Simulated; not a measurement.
# PtPAlTl2Sc, r2SCAN: a self-consistent calculation at fixed positions

Program: an electronic-structure code (development build), plane waves with its own PAW datasets. The cell is a stack of two films. It was generated, and needn't be a real material.

## Input

Lengths are in Å, energies in eV and positions fractional. Keys for the starting density, mixing and convergence are left out.

```yaml
crystal:
  lattice:
    - [4.318164, 0.027089, 0.106257]
    - [-2.182542, -3.75005, -0.051432]
    - [0.188872, -0.003481, 7.917938]
  atoms:
    - { symbol: Pt, position: [0.050072, 0.827868, 0.139373] }
    - { symbol: P, position: [0.374394, 0.497068, 0.188111] }
    - { symbol: Al, position: [0.753571, 0.974311, 0.922292] }
    - { symbol: Tl, position: [0.773484, 0.92413, 0.425746] }
    - { symbol: Tl, position: [0.392769, 0.309789, 0.750042] }
    - { symbol: Sc, position: [0.106243, 0.629986, 0.578588] }
kpoints:
  mp_grid: { grid: [5, 5, 3], shift: [0.5, 0.0, 0.0] }
magnetization:
  spin_polarized: false
scf:
  occupations: { method: fermi_dirac, width: 0.103 }
  lower_state_search: "off"
hamiltonian:
  pseudopotentials: { kind: paw }
  xc: r2scan
basis:
  ecutwfc: 500
```

## Result

- Free energy: -38893.4208 eV per cell, -6482.2368 eV per atom (its zero depends on the PAW datasets)
- Energy extrapolated to zero smearing: -38893.3722 eV per cell
- Valence electrons: 63
- k-points at the start of the run: 38
- Spin: not polarised

Electrons near each atom are the smooth valence density's integral over a sphere (radii in Å: Pt 1.40, P 1.39, Al 1.40, Tl 1.40, Sc 1.40). The spheres may overlap, only waves up to 11 Å⁻¹ are summed, and the values aren't ionic charges.

| Atom | Electrons |
|---|---|
| Pt 1 | 17.09 |
| P 2 | 4.52 |
| Al 3 | 1.95 |
| Tl 4 | 11.58 |
| Tl 5 | 11.57 |
| Sc 6 | 9.63 |

Long-wave Fourier components of the smooth valence density, as its integral over the cell times exp(-iG·r), in electrons:

| h k l | d, Å | Re | Im |
|---|---|---|---|
| 0 0 1 | 7.911 | -4.79 | -4.50 |
| 0 0 2 | 3.955 | -3.14 | -13.5 |
| 1 -1 0 | 3.757 | 9.35 | -8.45 |
| 0 1 0 | 3.736 | 3.81 | 12.8 |
| 1 0 0 | 3.716 | 10.9 | -6.33 |
| 1 -1 1 | 3.449 | 3.23 | -12.9 |
| 1 0 1 | 3.420 | 6.78 | -17.0 |
| 0 1 1 | 3.380 | 15.9 | -10.8 |
| 0 1 -1 | 3.377 | -13.1 | 9.51 |
| 1 -1 -1 | 3.340 | 4.86 | -9.60 |
| 1 0 -1 | 3.310 | -4.57 | 5.83 |
| 1 -1 2 | 2.782 | -21.5 | 12.3 |
| 1 0 2 | 2.768 | -4.92 | -4.72 |
| 0 1 2 | 2.718 | 13.3 | 12.5 |

This state isn't known to be the ground state.
